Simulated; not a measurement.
# Lu2Sr2Cu2Se6, a composed functional: a self-consistent calculation at fixed positions

Program: an electronic-structure code (development build), plane waves with its own PAW datasets. The cell is a known structure type with other elements put in, at an estimated volume. It was generated, and needn't be a real material.

## Input

Lengths are in Å, energies in eV and positions fractional. Keys for the starting density, mixing and convergence are left out.

```yaml
crystal:
  lattice:
    - [4.095973, 0.0, 0.0]
    - [2.047987, -6.781379, 0.0]
    - [0.0, 0.0, -10.494423]
  atoms:
    - { symbol: Lu, position: [0.0, 0.0, 0.0] }
    - { symbol: Lu, position: [0.0, 0.0, 0.5] }
    - { symbol: Sr, position: [0.74784, 0.50432, 0.75] }
    - { symbol: Sr, position: [0.25216, 0.49568, 0.25] }
    - { symbol: Cu, position: [0.47066, 0.05868, 0.75] }
    - { symbol: Cu, position: [0.52934, 0.94132, 0.25] }
    - { symbol: Se, position: [0.36458, 0.27084, 0.9363] }
    - { symbol: Se, position: [0.63542, 0.72916, 0.4363] }
    - { symbol: Se, position: [0.63542, 0.72916, 0.0637] }
    - { symbol: Se, position: [0.36458, 0.27084, 0.5637] }
    - { symbol: Se, position: [0.0758, 0.8484, 0.75] }
    - { symbol: Se, position: [0.9242, 0.1516, 0.25] }
kpoints:
  mp_grid: { grid: [5, 3, 2], shift: [0.0, 0.0, 0.5] }
magnetization:
  spin_polarized: false
scf:
  occupations: { method: fermi_dirac }
  lower_state_search: "off"
hamiltonian:
  pseudopotentials: { kind: paw }
  xc:
    exchange: { pbe: { weight: 1.0, kappa: 1.069, mu: 0.2591 } }
    correlation: { pbe: { weight: 1.0, beta: 0.0829 } }
basis:
  ecutwfc: 420
```

## Result

- Free energy: -82940.6116 eV per cell, -6911.7176 eV per atom (its zero depends on the PAW datasets)
- Energy extrapolated to zero smearing: -82940.6114 eV per cell
- Valence electrons: 204
- k-points at the start of the run: 8
- Spin: not polarised

Electrons near each atom are the smooth valence density's integral over a sphere (radii in Å: Lu 1.40, Sr 1.40, Cu 1.40, Se 1.40). The spheres may overlap, only waves up to 11 Å⁻¹ are summed, and the values aren't ionic charges.

| Atom | Electrons |
|---|---|
| Lu 1 | 22.79 |
| Lu 2 | 22.79 |
| Sr 3 | 8.04 |
| Sr 4 | 8.04 |
| Cu 5 | 18.64 |
| Cu 6 | 18.64 |
| Se 7 | 15.15 |
| Se 8 | 15.15 |
| Se 9 | 15.15 |
| Se 10 | 15.15 |
| Se 11 | 15.21 |
| Se 12 | 15.21 |

Long-wave Fourier components of the smooth valence density, as its integral over the cell times exp(-iG·r), in electrons:

| h k l | d, Å | Re | Im |
|---|---|---|---|
| 0 1 0 | 6.781 | 71.9 | 0.00 |
| 0 1 1 | 5.696 | 11.0 | 0.00 |
| 0 1 -1 | 5.696 | -11.0 | 0.00 |
| 0 0 2 | 5.247 | 5.04 | 0.00 |
| 0 1 2 | 4.150 | 2.19 | 0.00 |
| 0 1 -2 | 4.150 | 2.19 | 0.00 |
| 1 0 0 | 3.921 | -3.72 | 0.00 |
| 1 1 0 | 3.921 | -3.72 | 0.00 |
| 1 0 1 | 3.673 | 20.2 | 0.00 |
| 1 0 -1 | 3.673 | -20.2 | 0.00 |
| 1 1 1 | 3.673 | -20.2 | 0.00 |
| 1 1 -1 | 3.673 | 20.2 | 0.00 |
| 0 2 0 | 3.391 | 16.5 | 0.00 |
| 0 2 1 | 3.227 | -5.51 | 0.00 |

This state isn't known to be the ground state.
